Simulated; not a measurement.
# Mn10C4, PBE: a self-consistent calculation at fixed positions

Program: an electronic-structure code (development build), plane waves with its own PAW datasets. The cell is strained, with displaced atoms. It was generated, and needn't be a real material.

## Input

Lengths are in Å, energies in eV and positions fractional. Keys for the starting density, mixing and convergence are left out.

```yaml
crystal:
  lattice:
    - [0.021098, 4.561159, -0.048527]
    - [5.825337, -2.253733, 0.006535]
    - [0.699896, 0.056589, -4.97354]
  atoms:
    - { symbol: Mn, position: [0.171421, 0.182157, 0.576426] }
    - { symbol: Mn, position: [0.994494, 0.78138, 0.932077] }
    - { symbol: Mn, position: [0.79485, 0.784823, 0.449252] }
    - { symbol: Mn, position: [0.003394, 0.19316, 0.058427] }
    - { symbol: Mn, position: [0.838139, 0.444224, 0.680742] }
    - { symbol: Mn, position: [0.383568, 0.557082, 0.825759] }
    - { symbol: Mn, position: [0.206677, 0.570349, 0.31295] }
    - { symbol: Mn, position: [0.647645, 0.472779, 0.1896] }
    - { symbol: Mn, position: [0.594672, 0.997769, 0.763175] }
    - { symbol: Mn, position: [0.379763, 0.001564, 0.259248] }
    - { symbol: C, position: [0.418205, 0.22221, 0.949633] }
    - { symbol: C, position: [0.238757, 0.781461, 0.594694] }
    - { symbol: C, position: [0.584619, 0.790178, 0.083893] }
    - { symbol: C, position: [0.829535, 0.231458, 0.425809] }
kpoints:
  mp_grid: { grid: [4, 3, 4], shift: [0.5, 0.5, 0.5] }
magnetization:
  spin_polarized: false
scf:
  occupations: { method: fermi_dirac }
  lower_state_search: "off"
hamiltonian:
  pseudopotentials: { kind: paw }
  xc: pbe
basis:
  ecutwfc: 420
```

## Result

- Free energy: -39991.3994 eV per cell, -2856.5285 eV per atom (its zero depends on the PAW datasets)
- Energy extrapolated to zero smearing: -39991.0995 eV per cell
- Valence electrons: 166
- k-points at the start of the run: 24
- Spin: not polarised

Electrons near each atom are the smooth valence density's integral over a sphere (radii in Å: Mn 1.40, C 1.06). The spheres may overlap, only waves up to 11 Å⁻¹ are summed, and the values aren't ionic charges.

| Atom | Electrons |
|---|---|
| Mn 1 | 15.22 |
| Mn 2 | 15.33 |
| Mn 3 | 15.12 |
| Mn 4 | 15.24 |
| Mn 5 | 15.42 |
| Mn 6 | 15.47 |
| Mn 7 | 15.49 |
| Mn 8 | 15.43 |
| Mn 9 | 15.60 |
| Mn 10 | 15.52 |
| C 11 | 4.00 |
| C 12 | 4.05 |
| C 13 | 4.06 |
| C 14 | 4.01 |

Long-wave Fourier components of the smooth valence density, as its integral over the cell times exp(-iG·r), in electrons:

| h k l | d, Å | Re | Im |
|---|---|---|---|
| 0 1 0 | 5.776 | -5.43 | 5.00 |
| 0 0 1 | 4.971 | 1.01 | 1.64 |
| 1 0 0 | 4.251 | 4.44 | -0.49 |
| 1 -1 0 | 4.233 | 3.02 | 0.68 |
| 0 1 1 | 4.064 | 1.00 | 1.36 |
| 0 1 -1 | 3.528 | -2.46 | -1.90 |
| 1 0 1 | 3.352 | -8.97 | 2.00 |
| 1 -1 -1 | 3.275 | 8.86 | 2.06 |
| 1 -1 1 | 3.172 | -5.82 | -1.34 |
| 1 0 -1 | 3.121 | 3.83 | -2.58 |
| 1 1 0 | 2.951 | -8.40 | -8.50 |
| 1 -2 0 | 2.933 | -10.7 | 0.24 |
| 0 2 0 | 2.888 | 10.6 | -10.0 |
| 1 1 1 | 2.687 | 11.0 | 1.35 |

This state isn't known to be the ground state.
